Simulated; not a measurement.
# C2Se4, a composed functional: a self-consistent calculation at fixed positions

Program: an electronic-structure code (development build), plane waves with its own PAW datasets. The cell is a known structure type with other elements put in, at an estimated volume. It was generated, and needn't be a real material.

## Input

Lengths are in Å, energies in eV and positions fractional. Keys for the starting density, mixing and convergence are left out.

```yaml
crystal:
  lattice:
    - [3.196988, 2.83319, 0.0]
    - [3.196988, -2.83319, 0.0]
    - [0.0, 0.0, -8.851667]
  atoms:
    - { symbol: C, position: [0.0, 0.0, 0.0] }
    - { symbol: C, position: [0.5, 0.5, 0.5] }
    - { symbol: Se, position: [0.21394, 0.78606, 0.87669] }
    - { symbol: Se, position: [0.28606, 0.71394, 0.37669] }
    - { symbol: Se, position: [0.78606, 0.21394, 0.12331] }
    - { symbol: Se, position: [0.71394, 0.28606, 0.62331] }
kpoints:
  mp_grid: { grid: [4, 4, 2], shift: [0.5, 0.5, 0.5] }
magnetization:
  spin_polarized: false
scf:
  occupations: { method: fermi_dirac, width: 0.0374 }
  lower_state_search: "off"
hamiltonian:
  pseudopotentials: { kind: paw }
  xc: { exchange: rpw86, correlation: vwn5 }
basis:
  ecutwfc: 420
```

## Result

- Free energy: -22680.9638 eV per cell, -3780.1606 eV per atom (its zero depends on the PAW datasets)
- Energy extrapolated to zero smearing: -22680.9638 eV per cell
- Valence electrons: 72
- k-points at the start of the run: 6
- Spin: not polarised

Electrons near each atom are the smooth valence density's integral over a sphere (radii in Å: C 1.06, Se 1.40). The spheres may overlap, only waves up to 11 Å⁻¹ are summed, and the values aren't ionic charges.

| Atom | Electrons |
|---|---|
| C 1 | 4.37 |
| C 2 | 4.37 |
| Se 3 | 15.49 |
| Se 4 | 15.49 |
| Se 5 | 15.49 |
| Se 6 | 15.49 |

Long-wave Fourier components of the smooth valence density, as its integral over the cell times exp(-iG·r), in electrons:

| h k l | d, Å | Re | Im |
|---|---|---|---|
| 0 0 2 | 4.426 | 7.38 | 0.00 |
| 0 1 1 | 3.825 | 13.6 | 0.00 |
| 0 1 -1 | 3.825 | 13.6 | 0.00 |
| 1 0 1 | 3.825 | 13.6 | 0.00 |
| 1 0 -1 | 3.825 | 13.6 | 0.00 |
| 1 1 0 | 3.197 | 49.9 | 0.00 |
| 0 1 2 | 3.062 | -42.9 | 0.00 |
| 0 1 -2 | 3.062 | 42.9 | 0.00 |
| 1 0 2 | 3.062 | 42.9 | 0.00 |
| 1 0 -2 | 3.062 | -42.9 | 0.00 |
| 1 -1 0 | 2.833 | -33.3 | 0.00 |
| 1 -1 1 | 2.698 | 12.6 | 0.00 |
| 1 -1 -1 | 2.698 | -12.6 | 0.00 |
| 1 1 2 | 2.592 | 4.84 | 0.00 |

This state isn't known to be the ground state.
